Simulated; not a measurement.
# Br2Mo6Se6, PBE: a self-consistent calculation at fixed positions

Program: an electronic-structure code (development build), plane waves with its own PAW datasets. The cell is disordered. It was generated, and needn't be a real material.

## Input

Lengths are in Å, energies in eV and positions fractional. Keys for the starting density, mixing and convergence are left out.

```yaml
crystal:
  lattice:
    - [7.940137, 0.550461, 0.301747]
    - [0.324307, 5.365362, -0.295288]
    - [-0.419588, 0.059357, 7.451225]
  atoms:
    - { symbol: Br, position: [0.449437, 0.08182, 0.49942] }
    - { symbol: Br, position: [0.976988, 0.097298, 0.182875] }
    - { symbol: Mo, position: [0.391987, 0.57762, 0.36257] }
    - { symbol: Mo, position: [0.749666, 0.335993, 0.480107] }
    - { symbol: Mo, position: [0.927085, 0.35497, 0.857677] }
    - { symbol: Mo, position: [0.475887, 0.472753, 0.773037] }
    - { symbol: Mo, position: [0.889409, 0.845067, 0.659157] }
    - { symbol: Mo, position: [0.70716, 0.823796, 0.270413] }
    - { symbol: Se, position: [0.195685, 0.619433, 0.010901] }
    - { symbol: Se, position: [0.037071, 0.54904, 0.310802] }
    - { symbol: Se, position: [0.615283, 0.002659, 0.920217] }
    - { symbol: Se, position: [0.114264, 0.151212, 0.505377] }
    - { symbol: Se, position: [0.312902, 0.044636, 0.171142] }
    - { symbol: Se, position: [0.236758, 0.013548, 0.822677] }
kpoints:
  mp_grid: { grid: [3, 4, 3], shift: [0.5, 0.5, 0.0] }
magnetization:
  spin_polarized: false
scf:
  occupations: { method: fermi_dirac }
  lower_state_search: "off"
hamiltonian:
  pseudopotentials: { kind: paw }
  xc: pbe
basis:
  ecutwfc: 420
```

## Result

- Free energy: -68099.7560 eV per cell, -4864.2683 eV per atom (its zero depends on the PAW datasets)
- Energy extrapolated to zero smearing: -68099.4493 eV per cell
- Valence electrons: 194
- k-points at the start of the run: 18
- Spin: not polarised

Electrons near each atom are the smooth valence density's integral over a sphere (radii in Å: Br 1.40, Mo 1.40, Se 1.40). The spheres may overlap, only waves up to 11 Å⁻¹ are summed, and the values aren't ionic charges.

| Atom | Electrons |
|---|---|
| Br 1 | 6.17 |
| Br 2 | 6.21 |
| Mo 3 | 12.18 |
| Mo 4 | 12.19 |
| Mo 5 | 12.14 |
| Mo 6 | 12.09 |
| Mo 7 | 12.13 |
| Mo 8 | 12.18 |
| Se 9 | 14.95 |
| Se 10 | 14.99 |
| Se 11 | 14.80 |
| Se 12 | 15.00 |
| Se 13 | 14.95 |
| Se 14 | 14.89 |

Long-wave Fourier components of the smooth valence density, as its integral over the cell times exp(-iG·r), in electrons:

| h k l | d, Å | Re | Im |
|---|---|---|---|
| 1 0 0 | 7.900 | 10.7 | -18.4 |
| 0 0 1 | 7.453 | -1.78 | -3.14 |
| 1 0 -1 | 5.452 | -1.06 | -11.6 |
| 1 0 1 | 5.391 | -16.5 | -16.6 |
| 0 1 0 | 5.333 | 12.0 | -4.18 |
| 1 1 0 | 4.704 | -9.89 | -7.96 |
| 0 1 -1 | 4.440 | -2.46 | 2.36 |
| 0 1 1 | 4.241 | 23.0 | 19.9 |
| 1 -1 0 | 4.183 | -7.00 | 2.80 |
| 1 1 -1 | 4.070 | -11.8 | -6.49 |
| 2 0 0 | 3.950 | -8.35 | -3.69 |
| 1 1 1 | 3.892 | -5.73 | 26.5 |
| 0 0 2 | 3.727 | -7.00 | 29.7 |
| 1 -1 1 | 3.698 | -17.2 | 15.1 |

This state isn't known to be the ground state.
